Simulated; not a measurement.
# Rb, PBE: a self-consistent calculation at fixed positions

Program: an electronic-structure code (development build), plane waves with its own PAW datasets. The cell is a known structure type with other elements put in, at an estimated volume. It was generated, and needn't be a real material.

## Input

Lengths are in Å, energies in eV and positions fractional. Keys for the starting density, mixing and convergence are left out.

```yaml
crystal:
  lattice:
    - [0.0, 2.847063, 2.847063]
    - [2.847063, 0.0, 2.847063]
    - [2.847063, 2.847063, 0.0]
  atoms:
    - { symbol: Rb, position: [0.0, 0.0, 0.0] }
kpoints:
  mp_grid: { grid: [6, 6, 6], shift: [0.0, 0.0, 0.0] }
magnetization:
  spin_polarized: false
scf:
  occupations: { method: gaussian, width: 0.0706 }
  lower_state_search: "off"
hamiltonian:
  pseudopotentials: { kind: paw }
  xc: pbe
basis:
  ecutwfc: 420
```

## Result

- Free energy: -3266.7839 eV per cell, -3266.7839 eV per atom (its zero depends on the PAW datasets)
- Energy extrapolated to zero smearing: -3266.7811 eV per cell
- Valence electrons: 9
- k-points at the start of the run: 16
- Spin: not polarised

Electrons near each atom are the smooth valence density's integral over a sphere (radii in Å: Rb 1.40). The spheres may overlap, only waves up to 11 Å⁻¹ are summed, and the values aren't ionic charges.

| Atom | Electrons |
|---|---|
| Rb 1 | 7.48 |

Long-wave Fourier components of the smooth valence density, as its integral over the cell times exp(-iG·r), in electrons:

| h k l | d, Å | Re | Im |
|---|---|---|---|
| 0 0 1 | 3.288 | 4.59 | 0.00 |
| 0 1 0 | 3.288 | 4.59 | 0.00 |
| 1 0 0 | 3.288 | 4.59 | 0.00 |
| 1 1 1 | 3.288 | 4.59 | 0.00 |
| 0 1 1 | 2.847 | 3.87 | 0.00 |
| 1 0 1 | 2.847 | 3.87 | 0.00 |
| 1 1 0 | 2.847 | 3.87 | 0.00 |
| 0 1 -1 | 2.013 | 1.89 | 0.00 |
| 1 0 -1 | 2.013 | 1.89 | 0.00 |
| 1 1 2 | 2.013 | 1.89 | 0.00 |
| 1 -1 0 | 2.013 | 1.89 | 0.00 |
| 1 2 1 | 2.013 | 1.89 | 0.00 |
| 2 1 1 | 2.013 | 1.89 | 0.00 |
| 0 1 2 | 1.717 | 1.03 | 0.00 |

This state isn't known to be the ground state.
